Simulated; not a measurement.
# HoSb, LDA: a self-consistent calculation at fixed positions

Program: an electronic-structure code (development build), plane waves with its own PAW datasets. The cell is a known structure type with other elements put in, then strained and with its atoms displaced. It was generated, and needn't be a real material.

## Input

Lengths are in Å, energies in eV and positions fractional. Keys for the starting density, mixing and convergence are left out.

```yaml
crystal:
  lattice:
    - [-0.030255, 3.187261, 3.053089]
    - [3.166814, -0.008531, 3.031365]
    - [3.137784, 3.136507, 0.020499]
  atoms:
    - { symbol: Ho, position: [0.982851, 0.015764, 0.019068] }
    - { symbol: Sb, position: [0.500557, 0.567501, 0.441007] }
kpoints:
  mp_grid: { grid: [5, 5, 5], shift: [0.5, 0.0, 0.0] }
magnetization:
  spin_polarized: false
scf:
  occupations: { method: fermi_dirac, width: 0.0121 }
  lower_state_search: "off"
hamiltonian:
  pseudopotentials: { kind: paw }
  xc: lda
basis:
  ecutwfc: 420
```

## Result

- Free energy: -17434.8288 eV per cell, -8717.4144 eV per atom (its zero depends on the PAW datasets)
- Energy extrapolated to zero smearing: -17434.8139 eV per cell
- Valence electrons: 36
- k-points at the start of the run: 63
- Spin: not polarised

Electrons near each atom are the smooth valence density's integral over a sphere (radii in Å: Ho 1.40, Sb 1.40). The spheres may overlap, only waves up to 11 Å⁻¹ are summed, and the values aren't ionic charges.

| Atom | Electrons |
|---|---|
| Ho 1 | 18.95 |
| Sb 2 | 13.29 |

Long-wave Fourier components of the smooth valence density, as its integral over the cell times exp(-iG·r), in electrons:

| h k l | d, Å | Re | Im |
|---|---|---|---|
| 1 0 0 | 3.641 | 4.81 | 1.68 |
| 0 1 0 | 3.607 | 5.72 | 2.75 |
| 1 1 1 | 3.597 | 4.81 | -1.09 |
| 0 0 1 | 3.564 | 5.46 | -5.52 |
| 0 1 1 | 3.167 | 23.0 | -3.54 |
| 1 0 1 | 3.166 | 22.7 | 3.18 |
| 1 1 0 | 3.032 | 21.8 | -3.61 |
| 1 -1 0 | 2.260 | 16.7 | 4.95 |
| 1 1 2 | 2.218 | 16.6 | -0.40 |
| 2 1 1 | 2.205 | 17.0 | -0.43 |
| 1 0 -1 | 2.190 | 16.2 | 0.00 |
| 1 2 1 | 2.190 | 15.9 | -5.17 |
| 0 1 -1 | 2.175 | 14.9 | -4.36 |
| 2 0 1 | 1.918 | 3.80 | -1.06 |

This state isn't known to be the ground state.
